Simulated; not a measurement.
# Te4Au2CdI, PBE with spin-orbit coupling: a self-consistent calculation at fixed positions

Program: an electronic-structure code (development build), plane waves with its own PAW datasets. The cell is a crystal's, with a point defect. It was generated, and needn't be a real material.

## Input

Lengths are in Å, energies in eV and positions fractional. Keys for the starting density, mixing and convergence are left out.

```yaml
crystal:
  lattice:
    - [3.824854, 0.006612, -0.033125]
    - [0.020505, 12.53085, 0.41851]
    - [-0.038719, 0.157735, 4.747394]
  atoms:
    - { symbol: Te, position: [0.47717, 0.076694, 0.134087] }
    - { symbol: Te, position: [0.48694, 0.424331, 0.218558] }
    - { symbol: Te, position: [0.560272, 0.933271, 0.853225] }
    - { symbol: Te, position: [0.481154, 0.568466, 0.817596] }
    - { symbol: Au, position: [0.976031, 0.000301, 0.50365] }
    - { symbol: Au, position: [0.004355, 0.500922, 0.499902] }
    - { symbol: Cd, position: [0.017924, 0.260616, 0.724762] }
    - { symbol: I, position: [0.018039, 0.749541, 0.310587] }
kpoints:
  mp_grid: { grid: [5, 2, 4], shift: [0.0, 0.0, 0.5] }
magnetization:
  noncollinear: true
  spin_orbit: true
scf:
  occupations: { method: fermi_dirac, width: 0.0983 }
hamiltonian:
  pseudopotentials: { kind: paw_fr }
  xc: pbe
basis:
  ecutwfc: 420
```

## Result

- Free energy: -70074.4088 eV per cell, -8759.3011 eV per atom (its zero depends on the PAW datasets)
- Energy extrapolated to zero smearing: -70074.3452 eV per cell
- Valence electrons: 139
- k-points at the start of the run: 20
- Spin: spinor wavefunctions, with every site's spin moment under 0.01 μB

Electrons near each atom are the smooth valence density's integral over a sphere (radii in Å: Te 1.40, Au 1.40, Cd 1.40, I 1.40). The spheres may overlap, only waves up to 11 Å⁻¹ are summed, and the values aren't ionic charges.

| Atom | Electrons |
|---|---|
| Te 1 | 14.38 |
| Te 2 | 14.34 |
| Te 3 | 14.44 |
| Te 4 | 14.26 |
| Au 5 | 18.03 |
| Au 6 | 18.14 |
| Cd 7 | 18.60 |
| I 8 | 15.06 |

Long-wave Fourier components of the smooth valence density, as its integral over the cell times exp(-iG·r), in electrons:

| h k l | d, Å | Re | Im |
|---|---|---|---|
| 0 1 0 | 12.510 | -1.30 | -4.36 |
| 0 2 0 | 6.255 | 35.0 | 1.74 |
| 0 0 1 | 4.739 | -15.0 | 4.09 |
| 0 1 1 | 4.533 | 17.7 | -1.49 |
| 0 1 -1 | 4.337 | -2.86 | -2.74 |
| 0 3 0 | 4.170 | 3.46 | 2.12 |
| 0 2 1 | 3.905 | -6.93 | -4.95 |
| 1 0 0 | 3.824 | 11.3 | -1.09 |
| 0 2 -1 | 3.662 | -8.77 | -0.78 |
| 1 1 0 | 3.662 | -3.05 | 4.90 |
| 1 -1 0 | 3.653 | 2.06 | 8.66 |
| 1 2 0 | 3.269 | -28.0 | 7.03 |
| 1 -2 0 | 3.257 | -20.1 | 2.50 |
| 0 3 1 | 3.239 | -56.2 | 6.26 |

This state isn't known to be the ground state.
